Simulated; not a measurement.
# Nb2H4, PBE: a self-consistent calculation at fixed positions

Program: an electronic-structure code (development build), plane waves with its own PAW datasets. The cell is strained, with displaced atoms. It was generated, and needn't be a real material.

## Input

Lengths are in Å, energies in eV and positions fractional. Keys for the starting density, mixing and convergence are left out.

```yaml
crystal:
  lattice:
    - [-2.248207, 0.028907, 2.321787]
    - [2.275896, -0.03675, 2.349475]
    - [-0.065657, 4.693392, -0.007842]
  atoms:
    - { symbol: Nb, position: [0.924933, 0.051178, 0.990658] }
    - { symbol: Nb, position: [0.454525, 0.45015, 0.575623] }
    - { symbol: H, position: [0.091466, 0.535098, 0.227815] }
    - { symbol: H, position: [0.51685, 0.951979, 0.721952] }
    - { symbol: H, position: [0.036216, 0.500469, 0.768302] }
    - { symbol: H, position: [0.457715, 0.073881, 0.261443] }
kpoints:
  mp_grid: { grid: [6, 6, 4], shift: [0.5, 0.5, 0.0] }
magnetization:
  spin_polarized: false
scf:
  occupations: { method: fermi_dirac }
  lower_state_search: "off"
hamiltonian:
  pseudopotentials: { kind: paw }
  xc: pbe
basis:
  ecutwfc: 420
```

## Result

- Free energy: -9167.7084 eV per cell, -1527.9514 eV per atom (its zero depends on the PAW datasets)
- Energy extrapolated to zero smearing: -9167.6615 eV per cell
- Valence electrons: 30
- k-points at the start of the run: 72
- Spin: not polarised

Electrons near each atom are the smooth valence density's integral over a sphere (radii in Å: Nb 1.40, H 0.66). The spheres may overlap, only waves up to 11 Å⁻¹ are summed, and the values aren't ionic charges.

| Atom | Electrons |
|---|---|
| Nb 1 | 11.48 |
| Nb 2 | 11.72 |
| H 3 | 0.67 |
| H 4 | 0.82 |
| H 5 | 0.85 |
| H 6 | 0.71 |

Long-wave Fourier components of the smooth valence density, as its integral over the cell times exp(-iG·r), in electrons:

| h k l | d, Å | Re | Im |
|---|---|---|---|
| 0 0 1 | 4.692 | 1.07 | 5.09 |
| 0 1 0 | 3.269 | -0.15 | -4.67 |
| 1 0 0 | 3.230 | -0.64 | 0.60 |
| 0 1 -1 | 2.711 | 9.71 | 2.03 |
| 1 0 1 | 2.683 | 10.8 | 1.89 |
| 0 1 1 | 2.654 | 10.8 | -2.45 |
| 1 0 -1 | 2.638 | 10.1 | 6.19 |
| 0 0 2 | 2.346 | 5.54 | -3.56 |
| 1 1 0 | 2.336 | 6.86 | 4.04 |
| 1 -1 0 | 2.261 | 5.98 | 3.33 |
| 1 1 -1 | 2.093 | 1.69 | -3.01 |
| 1 1 1 | 2.088 | 0.35 | 0.25 |
| 1 -1 1 | 2.060 | -1.35 | 4.74 |
| 1 -1 -1 | 2.015 | -0.16 | 1.03 |

This state isn't known to be the ground state.
